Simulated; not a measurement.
# K2Zn2As2, PBE: a self-consistent calculation at fixed positions

Program: an electronic-structure code (development build), plane waves with its own PAW datasets. The cell is strained, with displaced atoms. It was generated, and needn't be a real material.

## Input

Lengths are in Å, energies in eV and positions fractional. Keys for the starting density, mixing and convergence are left out.

```yaml
crystal:
  lattice:
    - [4.176275, 0.001777, 0.011521]
    - [-2.086598, 3.64504, -0.020456]
    - [0.027874, -0.041055, 10.173933]
  atoms:
    - { symbol: K, position: [0.992831, 0.99482, 0.992341] }
    - { symbol: K, position: [0.035106, 0.039476, 0.507987] }
    - { symbol: Zn, position: [0.329691, 0.630512, 0.758193] }
    - { symbol: Zn, position: [0.679552, 0.320973, 0.258776] }
    - { symbol: As, position: [0.342179, 0.672085, 0.239541] }
    - { symbol: As, position: [0.664397, 0.316234, 0.753754] }
kpoints:
  mp_grid: { grid: [5, 5, 2], shift: [0.0, 0.5, 0.5] }
magnetization:
  spin_polarized: false
scf:
  occupations: { method: fermi_dirac }
  lower_state_search: "off"
hamiltonian:
  pseudopotentials: { kind: paw }
  xc: pbe
basis:
  ecutwfc: 420
```

## Result

- Free energy: -19428.6381 eV per cell, -3238.1063 eV per atom (its zero depends on the PAW datasets)
- Energy extrapolated to zero smearing: -19428.6376 eV per cell
- Valence electrons: 72
- k-points at the start of the run: 25
- Spin: not polarised

Electrons near each atom are the smooth valence density's integral over a sphere (radii in Å: K 1.40, Zn 1.40, As 1.40). The spheres may overlap, only waves up to 11 Å⁻¹ are summed, and the values aren't ionic charges.

| Atom | Electrons |
|---|---|
| K 1 | 7.84 |
| K 2 | 7.84 |
| Zn 3 | 11.40 |
| Zn 4 | 11.37 |
| As 5 | 14.17 |
| As 6 | 14.21 |

Long-wave Fourier components of the smooth valence density, as the integral over the cell of the density times exp(-iG·r), in electrons:

| h k l | d, Å | Re | Im |
|---|---|---|---|
| 0 0 1 | 10.174 | 1.26 | 0.82 |
| 0 0 2 | 5.087 | -32.5 | 1.10 |
| 0 1 0 | 3.646 | -8.63 | -3.20 |
| 1 0 0 | 3.625 | -8.81 | -0.52 |
| 1 -1 0 | 3.623 | -8.99 | 2.50 |
| 0 1 -1 | 3.441 | -5.53 | 3.76 |
| 0 1 1 | 3.423 | 4.75 | 1.75 |
| 1 -1 1 | 3.422 | 2.75 | 3.47 |
| 1 0 1 | 3.416 | -2.98 | 0.70 |
| 1 0 -1 | 3.414 | 2.17 | -0.20 |
| 1 -1 -1 | 3.403 | -3.38 | -1.15 |
| 0 0 3 | 3.391 | -2.75 | 1.43 |
| 0 1 -2 | 2.975 | 26.2 | 1.31 |
| 1 -1 2 | 2.963 | 29.8 | -2.29 |

This state isn't known to be the ground state.
